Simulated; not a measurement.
# HgAg2I4, PBE: a self-consistent calculation at fixed positions

Program: an electronic-structure code (development build), plane waves with its own PAW datasets. The cell is strained, with displaced atoms. It was generated, and needn't be a real material.

## Input

Lengths are in Å, energies in eV and positions fractional. Keys for the starting density, mixing and convergence are left out.

```yaml
crystal:
  lattice:
    - [6.342653, 0.031416, 0.065071]
    - [0.031416, 6.137637, 0.021448]
    - [0.065071, 0.021448, 6.171184]
  atoms:
    - { symbol: Hg, position: [0.995335, 0.996206, 0.004772] }
    - { symbol: Ag, position: [0.005577, 0.490488, 0.506571] }
    - { symbol: Ag, position: [0.498184, 0.012825, 0.497453] }
    - { symbol: I, position: [0.267301, 0.26643, 0.235031] }
    - { symbol: I, position: [0.256401, 0.716901, 0.786779] }
    - { symbol: I, position: [0.734592, 0.734446, 0.234722] }
    - { symbol: I, position: [0.755793, 0.260211, 0.778864] }
kpoints:
  mp_grid: { grid: [3, 3, 3], shift: [0.5, 0.0, 0.0] }
magnetization:
  spin_polarized: false
scf:
  occupations: { method: fermi_dirac }
  lower_state_search: "off"
hamiltonian:
  pseudopotentials: { kind: paw }
  xc: pbe
basis:
  ecutwfc: 420
```

## Result

- Free energy: -59047.5968 eV per cell, -8435.3710 eV per atom (its zero depends on the PAW datasets)
- Energy extrapolated to zero smearing: -59047.5968 eV per cell
- Valence electrons: 126
- k-points at the start of the run: 14
- Spin: not polarised

Electrons near each atom are the smooth valence density's integral over a sphere (radii in Å: Hg 1.40, Ag 1.40, I 1.40). The spheres may overlap, only waves up to 11 Å⁻¹ are summed, and the values aren't ionic charges.

| Atom | Electrons |
|---|---|
| Hg 1 | 18.68 |
| Ag 2 | 18.09 |
| Ag 3 | 18.02 |
| I 4 | 15.15 |
| I 5 | 15.13 |
| I 6 | 15.14 |
| I 7 | 15.17 |

Long-wave Fourier components of the smooth valence density, as its integral over the cell times exp(-iG·r), in electrons:

| h k l | d, Å | Re | Im |
|---|---|---|---|
| 1 0 0 | 6.341 | 14.6 | -0.27 |
| 0 0 1 | 6.170 | -7.64 | -0.60 |
| 0 1 0 | 6.137 | 10.6 | -2.23 |
| 1 0 1 | 4.469 | 15.4 | 3.65 |
| 1 1 0 | 4.432 | -15.0 | 2.62 |
| 1 -1 0 | 4.388 | -14.7 | 2.88 |
| 1 0 -1 | 4.377 | 15.4 | -2.46 |
| 0 1 1 | 4.366 | 15.0 | 0.96 |
| 0 1 -1 | 4.337 | 14.1 | 5.32 |
| 1 1 1 | 3.633 | 44.7 | 45.0 |
| 1 -1 1 | 3.592 | 37.3 | -45.6 |
| 1 1 -1 | 3.567 | 45.3 | -43.7 |
| 1 -1 -1 | 3.560 | 42.3 | 46.5 |
| 2 0 0 | 3.171 | -2.58 | 2.01 |

This state isn't known to be the ground state.
